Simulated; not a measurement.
# Mg2Cu4O6, PBE +U: a self-consistent calculation at fixed positions

Program: an electronic-structure code (development build), plane waves with its own PAW datasets. The cell is a slab in vacuum. It was generated, and needn't be a real material.

## Input

Lengths are in Å, energies in eV and positions fractional. Keys for the starting density, mixing and convergence are left out.

```yaml
crystal:
  lattice:
    - [3.160274, 0.0, 0.0]
    - [-0.480468, -9.118455, 0.0]
    - [0.0, 0.0, 19.16463206]
  atoms:
    - { symbol: Mg, position: [0.380132, 0.248778, 0.44873739] }
    - { symbol: Mg, position: [0.631665, 0.763024, 0.55176912] }
    - { symbol: Cu, position: [0.810996, 0.112733, 0.54941479], spin: 1.0 }
    - { symbol: Cu, position: [0.801453, 0.43431, 0.55647466], spin: 1.0 }
    - { symbol: Cu, position: [0.209308, 0.90431, 0.44471892], spin: 1.0 }
    - { symbol: Cu, position: [0.196866, 0.590563, 0.44667618], spin: 1.0 }
    - { symbol: O, position: [0.44527, 0.253338, 0.5532863] }
    - { symbol: O, position: [0.533949, 0.758753, 0.44352534] }
    - { symbol: O, position: [0.869415, 0.103285, 0.44610948] }
    - { symbol: O, position: [0.894976, 0.416354, 0.44645732] }
    - { symbol: O, position: [0.137443, 0.915798, 0.54748802] }
    - { symbol: O, position: [0.124114, 0.603558, 0.55077017] }
kpoints:
  mp_grid: { grid: [6, 2, 1], shift: [0.0, 0.5, 0.0] }
magnetization:
  spin_polarized: true
scf:
  occupations: { method: fermi_dirac }
  lower_state_search: full
hamiltonian:
  pseudopotentials: { kind: paw }
  xc: pbe
  hubbard:
    projectors: all-electron-ortho-atomic
    sites: [{ species: Cu, l: d, u_eff: 4.62 }]
efield:
  axis: 3
  dipole_correction: true
  amplitude: -0.001
basis:
  ecutwfc: 420
```

## Result

- Free energy: -33745.4200 eV per cell, -2812.1183 eV per atom (its zero depends on the PAW datasets)
- Energy extrapolated to zero smearing: -33745.4116 eV per cell
- Valence electrons: 132
- k-points at the start of the run: 6
- Spin: collinear
- Total spin moment of the cell: about 2.0 μB

Electrons near each atom are the smooth valence density's integral over a sphere (radii in Å: Mg 1.40, Cu 1.40, O 0.95). The spheres may overlap, only waves up to 11 Å⁻¹ are summed, and the values aren't ionic charges. The spin moments are the program's own, from other spheres that don't overlap.

| Atom | Electrons | Spin moment, μB |
|---|---|---|
| Mg 1 | 9.48 | 0.00 |
| Mg 2 | 9.38 | 0.00 |
| Cu 3 | 18.94 | 0.54 |
| Cu 4 | 18.85 | 0.46 |
| Cu 5 | 19.04 | 0.49 |
| Cu 6 | 19.18 | -0.48 |
| O 7 | 5.70 | 0.18 |
| O 8 | 5.76 | 0.05 |
| O 9 | 5.64 | 0.21 |
| O 10 | 5.64 | 0.13 |
| O 11 | 5.63 | 0.22 |
| O 12 | 5.68 | -0.07 |

Long-wave Fourier components of the smooth valence density, as its integral over the cell times exp(-iG·r), in electrons:

| h k l | d, Å | Re | Im |
|---|---|---|---|
| 0 0 1 | 19.165 | -124 | -0.73 |
| 0 0 2 | 9.582 | 100 | 1.19 |
| 0 1 0 | 9.118 | -2.11 | 0.92 |
| 0 1 1 | 8.234 | 8.64 | -2.20 |
| 0 1 -1 | 8.234 | -5.05 | 0.62 |
| 0 1 2 | 6.606 | -13.5 | 2.84 |
| 0 1 -2 | 6.606 | 11.7 | -1.98 |
| 0 0 3 | 6.388 | -66.5 | -1.22 |
| 0 1 3 | 5.232 | 16.0 | -2.63 |
| 0 1 -3 | 5.232 | -16.6 | 2.77 |
| 0 0 4 | 4.791 | 27.6 | 0.75 |
| 0 2 0 | 4.559 | 7.91 | -2.76 |
| 0 2 1 | 4.435 | -6.56 | 3.16 |
| 0 2 -1 | 4.435 | -8.14 | 2.49 |

This state isn't known to be the ground state.
